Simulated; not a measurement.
# Hg4Cu2Hf2, PBE +U: a self-consistent calculation at fixed positions

Program: an electronic-structure code (development build), plane waves with its own PAW datasets. The cell is strained, with displaced atoms. It was generated, and needn't be a real material.

## Input

Lengths are in Å, energies in eV and positions fractional. Keys for the starting density, mixing and convergence are left out.

```yaml
crystal:
  lattice:
    - [-3.50479, 0.045066, 3.441975]
    - [3.597028, -0.035495, 3.534212]
    - [-0.080561, 7.179259, 0.009572]
  atoms:
    - { symbol: Hg, position: [0.015078, 0.950271, 0.004802] }
    - { symbol: Hg, position: [0.486605, 0.522938, 0.496021] }
    - { symbol: Hg, position: [0.982855, 0.544954, 0.743239] }
    - { symbol: Hg, position: [0.457355, 0.961265, 0.235235] }
    - { symbol: Cu, position: [0.093597, 0.993151, 0.497725], spin: 1, spin_axis: [0.92002, -0.25292, 0.29932] }
    - { symbol: Cu, position: [0.495325, 0.500817, 0.997678], spin: 1, spin_axis: [0.01732, 0.86546, -0.50067] }
    - { symbol: Hf, position: [0.03074, 0.500944, 0.246385] }
    - { symbol: Hf, position: [0.500667, 0.004369, 0.759336] }
kpoints:
  mp_grid: { grid: [4, 4, 3], shift: [0.0, 0.0, 0.0] }
magnetization:
  noncollinear: true
  spin_orbit: false
scf:
  occupations: { method: gaussian, width: 0.1788 }
hamiltonian:
  pseudopotentials: { kind: paw }
  xc: pbe
  hubbard:
    projectors: all-electron-ortho-atomic
    sites: [{ species: Cu, l: d, u_eff: 1.31 }]
basis:
  ecutwfc: 420
```

## Result

- Free energy: -99943.8326 eV per cell, -12492.9791 eV per atom (its zero depends on the PAW datasets)
- Energy extrapolated to zero smearing: -99943.8063 eV per cell
- Valence electrons: 170
- k-points at the start of the run: 48
- Spin: spinor wavefunctions, with every site's spin moment under 0.01 μB

Electrons near each atom are the smooth valence density's integral over a sphere (radii in Å: Hg 1.40, Cu 1.40, Hf 1.40). The spheres may overlap, only waves up to 11 Å⁻¹ are summed, and the values aren't ionic charges.

| Atom | Electrons |
|---|---|
| Hg 1 | 18.70 |
| Hg 2 | 18.65 |
| Hg 3 | 18.54 |
| Hg 4 | 18.61 |
| Cu 5 | 18.36 |
| Cu 6 | 18.30 |
| Hf 7 | 23.68 |
| Hf 8 | 23.63 |

Eigenvalues of the Hubbard occupation matrices (spin and orbital together):

- Cu 5 3d: 0.96 0.96 0.97 0.97 0.98 0.98 0.99 0.99 0.99 0.99
- Cu 6 3d: 0.97 0.97 0.97 0.97 0.97 0.97 0.99 0.99 0.99 0.99

Long-wave Fourier components of the smooth valence density, as its integral over the cell times exp(-iG·r), in electrons:

| h k l | d, Å | Re | Im |
|---|---|---|---|
| 0 0 1 | 7.178 | 2.85 | -0.97 |
| 0 1 0 | 5.042 | -0.51 | 16.5 |
| 1 0 0 | 4.911 | -2.79 | -19.6 |
| 0 1 -1 | 4.153 | -0.40 | -8.67 |
| 0 1 1 | 4.099 | 0.14 | 12.7 |
| 1 0 1 | 4.087 | -12.0 | -2.98 |
| 1 0 -1 | 4.020 | 7.53 | 18.7 |
| 0 0 2 | 3.589 | -6.57 | -1.67 |
| 1 -1 0 | 3.549 | -9.98 | -13.7 |
| 1 1 0 | 3.487 | -6.91 | -5.52 |
| 1 -1 1 | 3.211 | 8.24 | 1.45 |
| 1 -1 -1 | 3.153 | -8.15 | 1.46 |
| 1 1 1 | 3.140 | -5.61 | 8.61 |
| 1 1 -1 | 3.133 | 5.46 | 13.6 |

This state isn't known to be the ground state.
